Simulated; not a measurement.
# KVF3, PBE0: a self-consistent calculation at fixed positions

Program: an electronic-structure code (development build), plane waves with its own PAW datasets. The cell is a known structure type with other elements put in, at an estimated volume. It was generated, and needn't be a real material.

## Input

Lengths are in Å, energies in eV and positions fractional. Keys for the starting density, mixing and convergence are left out.

```yaml
crystal:
  lattice:
    - [3.9656143, 0.0, 0.0]
    - [0.0, 3.9656143, 0.0]
    - [0.0, 0.0, 3.9656143]
  atoms:
    - { symbol: K, position: [0.5, 0.5, 0.5], spin: 0.0 }
    - { symbol: V, position: [0.0, 0.0, 0.0], spin: 2.0 }
    - { symbol: F, position: [0.5, 0.0, 0.0], spin: 0.0 }
    - { symbol: F, position: [0.0, 0.5, 0.0], spin: 0.0 }
    - { symbol: F, position: [0.0, 0.0, 0.5], spin: 0.0 }
kpoints:
  mp_grid: { grid: [5, 5, 5], shift: [0, 0, 0] }
magnetization:
  spin_polarized: true
scf:
  occupations: { method: fermi_dirac }
hamiltonian:
  pseudopotentials: { kind: paw }
  xc: pbe0
basis:
  ecutwfc: 420
```

## Result

- Free energy: -6881.4425 eV per cell, -1376.2885 eV per atom (its zero depends on the PAW datasets)
- Energy extrapolated to zero smearing: -6881.4425 eV per cell
- Valence electrons: 43
- k-points at the start of the run: 10
- Spin: collinear
- Total spin moment of the cell: about 3.0 μB

Electrons near each atom are the smooth valence density's integral over a sphere (radii in Å: K 1.40, V 1.40, F 0.96). The spheres may overlap, only waves up to 11 Å⁻¹ are summed, and the values aren't ionic charges. The spin moments are the program's own, from other spheres that don't overlap.

| Atom | Electrons | Spin moment, μB |
|---|---|---|
| K 1 | 7.86 | 0.00 |
| V 2 | 12.89 | 2.18 |
| F 3 | 6.82 | 0.04 |
| F 4 | 6.82 | 0.04 |
| F 5 | 6.82 | 0.04 |

Long-wave Fourier components of the smooth valence density, as its integral over the cell times exp(-iG·r), in electrons:

| h k l | d, Å | Re | Im |
|---|---|---|---|
| 0 0 1 | 3.966 | 9.79 | 0.00 |
| 0 1 0 | 3.966 | 9.79 | 0.00 |
| 1 0 0 | 3.966 | 9.79 | 0.00 |
| 0 1 1 | 2.804 | 7.44 | 0.00 |
| 0 1 -1 | 2.804 | 7.44 | 0.00 |
| 1 0 1 | 2.804 | 7.44 | 0.00 |
| 1 0 -1 | 2.804 | 7.44 | 0.00 |
| 1 1 0 | 2.804 | 7.44 | 0.00 |
| 1 -1 0 | 2.804 | 7.44 | 0.00 |
| 1 1 1 | 2.289 | -10.7 | 0.00 |
| 1 1 -1 | 2.289 | -10.7 | 0.00 |
| 1 -1 1 | 2.289 | -10.7 | 0.00 |
| 1 -1 -1 | 2.289 | -10.7 | 0.00 |
| 0 0 2 | 1.983 | 20.6 | 0.00 |

This state isn't known to be the ground state. A hybrid can settle in a wrong state on a partly filled d or f shell, so these values are doubtful.
